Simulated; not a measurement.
# O8Ag6As2, PBEsol: a self-consistent calculation at fixed positions

Program: an electronic-structure code (development build), plane waves with its own PAW datasets. The cell is a slab in vacuum. It was generated, and needn't be a real material.

## Input

Lengths are in Å, energies in eV and positions fractional. Keys for the starting density, mixing and convergence are left out.

```yaml
crystal:
  lattice:
    - [8.573918, 0.0, 0.0]
    - [-0.05679, 5.971155, 0.0]
    - [0.0, 0.0, 11.781732]
  atoms:
    - { symbol: O, position: [0.650164, 0.328295, 0.221261] }
    - { symbol: O, position: [0.294409, 0.13591, 0.116649] }
    - { symbol: O, position: [0.943774, 0.338104, 0.227519] }
    - { symbol: O, position: [0.300999, 0.125768, 0.334822] }
    - { symbol: O, position: [0.805399, 0.644255, 0.120219] }
    - { symbol: O, position: [0.133218, 0.826148, 0.221028] }
    - { symbol: O, position: [0.782739, 0.626289, 0.331155] }
    - { symbol: O, position: [0.444179, 0.836794, 0.213527] }
    - { symbol: Ag, position: [0.667214, 0.966711, 0.312543] }
    - { symbol: Ag, position: [0.161031, 0.488325, 0.135213] }
    - { symbol: Ag, position: [0.930189, 0.988907, 0.134425] }
    - { symbol: Ag, position: [0.428647, 0.467816, 0.316343] }
    - { symbol: Ag, position: [0.551991, 0.238778, 0.03332] }
    - { symbol: Ag, position: [0.54136, 0.749591, 0.041692] }
    - { symbol: As, position: [0.289616, 0.988326, 0.219765] }
    - { symbol: As, position: [0.803842, 0.47508, 0.224671] }
kpoints:
  mp_grid: { grid: [2, 3, 1], shift: [0.0, 0.5, 0.0] }
magnetization:
  spin_polarized: false
scf:
  occupations: { method: fermi_dirac, width: 0.0481 }
hamiltonian:
  pseudopotentials: { kind: paw }
  xc: pbesol
basis:
  ecutwfc: 420
```

## Result

- Free energy: -59225.8159 eV per cell, -3701.6135 eV per atom (its zero depends on the PAW datasets)
- Energy extrapolated to zero smearing: -59225.7937 eV per cell
- Valence electrons: 192
- k-points at the start of the run: 4
- Spin: not polarised

Electrons near each atom are the smooth valence density's integral over a sphere (radii in Å: O 0.95, Ag 1.40, As 1.40). The spheres may overlap, only waves up to 11 Å⁻¹ are summed, and the values aren't ionic charges.

| Atom | Electrons |
|---|---|
| O 1 | 5.86 |
| O 2 | 5.98 |
| O 3 | 6.10 |
| O 4 | 5.82 |
| O 5 | 5.83 |
| O 6 | 5.77 |
| O 7 | 5.88 |
| O 8 | 5.82 |
| Ag 9 | 17.82 |
| Ag 10 | 17.85 |
| Ag 11 | 17.87 |
| Ag 12 | 17.80 |
| Ag 13 | 17.77 |
| Ag 14 | 17.81 |
| As 15 | 18.65 |
| As 16 | 19.46 |

Long-wave Fourier components of the smooth valence density, as the integral over the cell of the density times exp(-iG·r), in electrons:

| h k l | d, Å | Re | Im |
|---|---|---|---|
| 0 0 1 | 11.782 | 57.5 | -140 |
| 1 0 0 | 8.573 | -31.9 | 10.6 |
| 1 0 1 | 6.932 | -1.70 | 11.4 |
| 1 0 -1 | 6.932 | -10.1 | -8.38 |
| 0 1 0 | 5.971 | 1.37 | -0.68 |
| 0 0 2 | 5.891 | -47.6 | -42.8 |
| 0 1 1 | 5.326 | 2.41 | 0.03 |
| 0 1 -1 | 5.326 | 2.15 | 0.54 |
| 1 -1 0 | 4.922 | 4.97 | -4.91 |
| 1 1 0 | 4.878 | -9.15 | -0.01 |
| 1 0 2 | 4.855 | -24.5 | -22.3 |
| 1 0 -2 | 4.855 | -7.95 | 28.4 |
| 1 -1 1 | 4.542 | -10.1 | -1.81 |
| 1 -1 -1 | 4.542 | 2.37 | 1.35 |

This state isn't known to be the ground state.
